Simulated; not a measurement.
# F6AuO2Sn2S2Ni3, r2SCAN: a self-consistent calculation at fixed positions

Program: an electronic-structure code (development build), plane waves with its own PAW datasets. The cell is a stack of two films. It was generated, and needn't be a real material.

## Input

Lengths are in Å, energies in eV and positions fractional. Keys for the starting density, mixing and convergence are left out.

```yaml
crystal:
  lattice:
    - [5.096783, -0.011658, -0.063228]
    - [-0.018047, -4.991127, -0.052265]
    - [-0.110891, 0.091221, 9.065521]
  atoms:
    - { symbol: F, position: [0.193996, 0.698329, 0.068714] }
    - { symbol: F, position: [0.929968, 0.246075, 0.291785] }
    - { symbol: F, position: [0.379528, 0.189685, 0.156089] }
    - { symbol: F, position: [0.750464, 0.766544, 0.203814] }
    - { symbol: Au, position: [0.059393, 0.968904, 0.177093] }
    - { symbol: O, position: [0.517837, 0.447795, 0.388009] }
    - { symbol: O, position: [0.396462, 0.307957, 0.457835] }
    - { symbol: F, position: [0.223279, 0.816451, 0.337625] }
    - { symbol: F, position: [0.905686, 0.127838, 0.024615] }
    - { symbol: Sn, position: [0.533392, 0.924715, 0.587641] }
    - { symbol: S, position: [0.472067, 0.431059, 0.78512] }
    - { symbol: S, position: [0.104274, 0.923358, 0.850204] }
    - { symbol: Sn, position: [0.046946, 0.431595, 0.584156] }
    - { symbol: Ni, position: [0.790591, 0.679081, 0.81727] }
    - { symbol: Ni, position: [0.785703, 0.180372, 0.817885] }
    - { symbol: Ni, position: [0.03709, 0.927544, 0.584293] }
kpoints:
  mp_grid: { grid: [4, 4, 2], shift: [0.5, 0.0, 0.0] }
magnetization:
  spin_polarized: false
scf:
  occupations: { method: fermi_dirac, width: 0.0209 }
  lower_state_search: "off"
hamiltonian:
  pseudopotentials: { kind: paw }
  xc: r2scan
basis:
  ecutwfc: 500
```

## Result

- Free energy: -50566.6129 eV per cell, -3160.4133 eV per atom (its zero depends on the PAW datasets)
- Energy extrapolated to zero smearing: -50566.6057 eV per cell
- Valence electrons: 167
- k-points at the start of the run: 16
- Spin: not polarised

Electrons near each atom are the smooth valence density's integral over a sphere (radii in Å: F 0.96, Au 1.40, O 0.95, Sn 1.40, S 1.32, Ni 1.38). The spheres may overlap, only waves up to 11 Å⁻¹ are summed, and the values aren't ionic charges.

| Atom | Electrons |
|---|---|
| F 1 | 6.79 |
| F 2 | 6.76 |
| F 3 | 6.66 |
| F 4 | 6.70 |
| Au 5 | 19.46 |
| O 6 | 6.21 |
| O 7 | 6.32 |
| F 8 | 6.78 |
| F 9 | 6.90 |
| Sn 10 | 12.19 |
| S 11 | 5.65 |
| S 12 | 5.63 |
| Sn 13 | 12.24 |
| Ni 14 | 18.22 |
| Ni 15 | 18.27 |
| Ni 16 | 17.76 |

Long-wave Fourier components of the smooth valence density, as its integral over the cell times exp(-iG·r), in electrons:

| h k l | d, Å | Re | Im |
|---|---|---|---|
| 0 0 1 | 9.062 | -7.18 | 13.6 |
| 1 0 0 | 5.096 | 36.8 | 10.9 |
| 0 1 0 | 4.990 | 30.2 | 5.35 |
| 0 0 2 | 4.531 | -18.1 | -14.6 |
| 1 0 -1 | 4.489 | 37.3 | 14.1 |
| 0 1 -1 | 4.410 | 5.25 | 7.02 |
| 1 0 1 | 4.396 | -22.9 | 15.8 |
| 0 1 1 | 4.334 | 1.88 | -7.74 |
| 1 -1 0 | 3.568 | 16.5 | -10.2 |
| 1 1 0 | 3.562 | 25.3 | 3.25 |
| 1 0 -2 | 3.428 | 21.0 | -5.52 |
| 0 1 -2 | 3.389 | -11.7 | 22.6 |
| 1 1 -1 | 3.352 | 13.6 | 11.0 |
| 1 0 2 | 3.345 | -28.7 | -39.2 |

This state isn't known to be the ground state.
